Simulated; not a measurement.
# Pr2V4Si4, PBE +U: a self-consistent calculation at fixed positions

Program: an electronic-structure code (development build), plane waves with its own PAW datasets. The cell is a known structure type with other elements put in, at an estimated volume. It was generated, and needn't be a real material.

## Input

Lengths are in Å, energies in eV and positions fractional. Keys for the starting density, mixing and convergence are left out.

```yaml
crystal:
  lattice:
    - [0.0, 4.12523915, 0.0]
    - [8.25047829, 0.0, 0.0]
    - [2.06261957, 2.06261957, -4.9073307]
  atoms:
    - { symbol: Pr, position: [0.0, 0.0, 0.0], spin: 2.0 }
    - { symbol: Pr, position: [0.0, 0.5, 0.0], spin: -2.0 }
    - { symbol: V, position: [0.75, 0.125, 0.5], spin: 2.0 }
    - { symbol: V, position: [0.75, 0.625, 0.5], spin: -2.0 }
    - { symbol: V, position: [0.25, 0.375, 0.5], spin: 2.0 }
    - { symbol: V, position: [0.25, 0.875, 0.5], spin: -2.0 }
    - { symbol: Si, position: [0.371, 0.1855, 0.258], spin: 0.0 }
    - { symbol: Si, position: [0.371, 0.6855, 0.258], spin: 0.0 }
    - { symbol: Si, position: [0.629, 0.3145, 0.742], spin: 0.0 }
    - { symbol: Si, position: [0.629, 0.8145, 0.742], spin: 0.0 }
kpoints:
  mp_grid: { grid: [5, 3, 4], shift: [0.0, 0.0, 0.0] }
magnetization:
  spin_polarized: true
scf:
  occupations: { method: gaussian, width: 0.1843 }
hamiltonian:
  pseudopotentials: { kind: paw }
  xc: pbe
  hubbard:
    projectors: atomic
    sites:
      - { species: Pr, l: f, u_eff: 5.14 }
      - { species: V, l: d, u_eff: 6.94 }
basis:
  ecutwfc: 420
```

## Result

- Free energy: -28040.7555 eV per cell, -2804.0756 eV per atom (its zero depends on the PAW datasets)
- Energy extrapolated to zero smearing: -28040.7284 eV per cell
- Valence electrons: 94
- k-points at the start of the run: 31
- Spin: collinear
- Total spin moment of the cell: about 0.0 μB

Electrons near each atom are the smooth valence density's integral over a sphere (radii in Å: Pr 1.40, V 1.40, Si 1.40). The spheres may overlap, only waves up to 11 Å⁻¹ are summed, and the values aren't ionic charges. The spin moments are the program's own, from other spheres that don't overlap.

| Atom | Electrons | Spin moment, μB |
|---|---|---|
| Pr 1 | 10.48 | 2.00 |
| Pr 2 | 10.48 | -2.00 |
| V 3 | 12.65 | 2.75 |
| V 4 | 12.65 | -2.75 |
| V 5 | 12.65 | 2.75 |
| V 6 | 12.65 | -2.75 |
| Si 7 | 3.80 | -0.04 |
| Si 8 | 3.80 | 0.04 |
| Si 9 | 3.80 | -0.04 |
| Si 10 | 3.80 | 0.04 |

Long-wave Fourier components of the smooth valence density, as its integral over the cell times exp(-iG·r), in electrons:

| h k l | d, Å | Re | Im |
|---|---|---|---|
| 0 0 1 | 4.907 | -25.7 | -0.01 |
| 1 0 0 | 3.803 | 9.73 | 0.01 |
| 1 0 1 | 3.803 | 9.73 | 0.00 |
| 0 2 0 | 3.803 | 9.73 | 0.01 |
| 0 2 1 | 3.803 | 9.62 | 0.00 |
| 1 2 1 | 2.917 | -18.5 | 0.01 |
| 1 -2 0 | 2.917 | -18.5 | -0.01 |
| 1 0 2 | 2.563 | 10.6 | 0.00 |
| 1 0 -1 | 2.563 | 10.6 | 0.01 |
| 0 2 -1 | 2.563 | 10.4 | 0.00 |
| 0 2 2 | 2.563 | 10.7 | -0.01 |
| 1 2 0 | 2.507 | 37.4 | 0.00 |
| 1 -2 1 | 2.507 | 37.5 | 0.00 |
| 1 2 2 | 2.507 | 37.3 | 0.00 |

This state isn't known to be the ground state. An open f shell has many self-consistent states, and a run often ends in a higher one.
